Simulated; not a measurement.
# Au4Nd4Ni4, PBE: a self-consistent calculation at fixed positions

Program: an electronic-structure code (development build), plane waves with its own PAW datasets. The cell is a known structure type with other elements put in, then strained and with its atoms displaced. It was generated, and needn't be a real material.

## Input

Lengths are in Å, energies in eV and positions fractional. Keys for the starting density, mixing and convergence are left out.

```yaml
crystal:
  lattice:
    - [7.077456, -0.018143, -0.024457]
    - [-0.011183, 4.360171, 0.014024]
    - [-0.025792, 0.023995, 7.496967]
  atoms:
    - { symbol: Au, position: [0.305652, 0.269629, 0.414803] }
    - { symbol: Au, position: [0.199397, 0.703283, 0.896511] }
    - { symbol: Au, position: [0.776107, 0.244837, 0.09812] }
    - { symbol: Au, position: [0.687591, 0.78792, 0.590271] }
    - { symbol: Nd, position: [0.018393, 0.264049, 0.715936] }
    - { symbol: Nd, position: [0.527657, 0.738589, 0.21519] }
    - { symbol: Nd, position: [0.51653, 0.258005, 0.815774] }
    - { symbol: Nd, position: [0.03111, 0.767961, 0.290189] }
    - { symbol: Ni, position: [0.238541, 0.275789, 0.094769] }
    - { symbol: Ni, position: [0.310568, 0.774399, 0.592475] }
    - { symbol: Ni, position: [0.691149, 0.261748, 0.407955] }
    - { symbol: Ni, position: [0.824544, 0.706981, 0.91411] }
kpoints:
  mp_grid: { grid: [3, 4, 3], shift: [0.5, 0.0, 0.0] }
magnetization:
  spin_polarized: false
scf:
  occupations: { method: fermi_dirac }
  lower_state_search: "off"
hamiltonian:
  pseudopotentials: { kind: paw }
  xc: pbe
basis:
  ecutwfc: 420
```

## Result

- Free energy: -105278.8389 eV per cell, -8773.2366 eV per atom (its zero depends on the PAW datasets)
- Energy extrapolated to zero smearing: -105277.6373 eV per cell
- Valence electrons: 204
- k-points at the start of the run: 19
- Spin: not polarised

Electrons near each atom are the smooth valence density's integral over a sphere (radii in Å: Au 1.40, Nd 1.40, Ni 1.38). The spheres may overlap, only waves up to 11 Å⁻¹ are summed, and the values aren't ionic charges.

| Atom | Electrons |
|---|---|
| Au 1 | 18.08 |
| Au 2 | 18.12 |
| Au 3 | 18.11 |
| Au 4 | 18.03 |
| Nd 5 | 11.65 |
| Nd 6 | 11.66 |
| Nd 7 | 11.61 |
| Nd 8 | 11.54 |
| Ni 9 | 17.74 |
| Ni 10 | 17.77 |
| Ni 11 | 17.76 |
| Ni 12 | 17.68 |

Long-wave Fourier components of the smooth valence density, as its integral over the cell times exp(-iG·r), in electrons:

| h k l | d, Å | Re | Im |
|---|---|---|---|
| 0 0 1 | 7.497 | 0.51 | -0.43 |
| 1 0 0 | 7.077 | -7.96 | -1.75 |
| 1 0 -1 | 5.164 | 19.3 | -3.04 |
| 1 0 1 | 5.129 | 24.7 | 6.60 |
| 0 1 0 | 4.360 | -8.57 | -1.48 |
| 0 1 1 | 3.780 | -41.3 | -2.22 |
| 0 1 -1 | 3.759 | 19.4 | -1.53 |
| 0 0 2 | 3.748 | 17.1 | 2.33 |
| 1 -1 0 | 3.721 | -4.05 | -2.47 |
| 1 1 0 | 3.704 | -2.07 | 11.0 |
| 2 0 0 | 3.539 | -57.5 | -3.72 |
| 1 -1 -1 | 3.345 | 6.42 | -0.76 |
| 1 1 1 | 3.323 | -2.36 | 4.54 |
| 1 0 -2 | 3.322 | -0.68 | -4.13 |

This state isn't known to be the ground state.
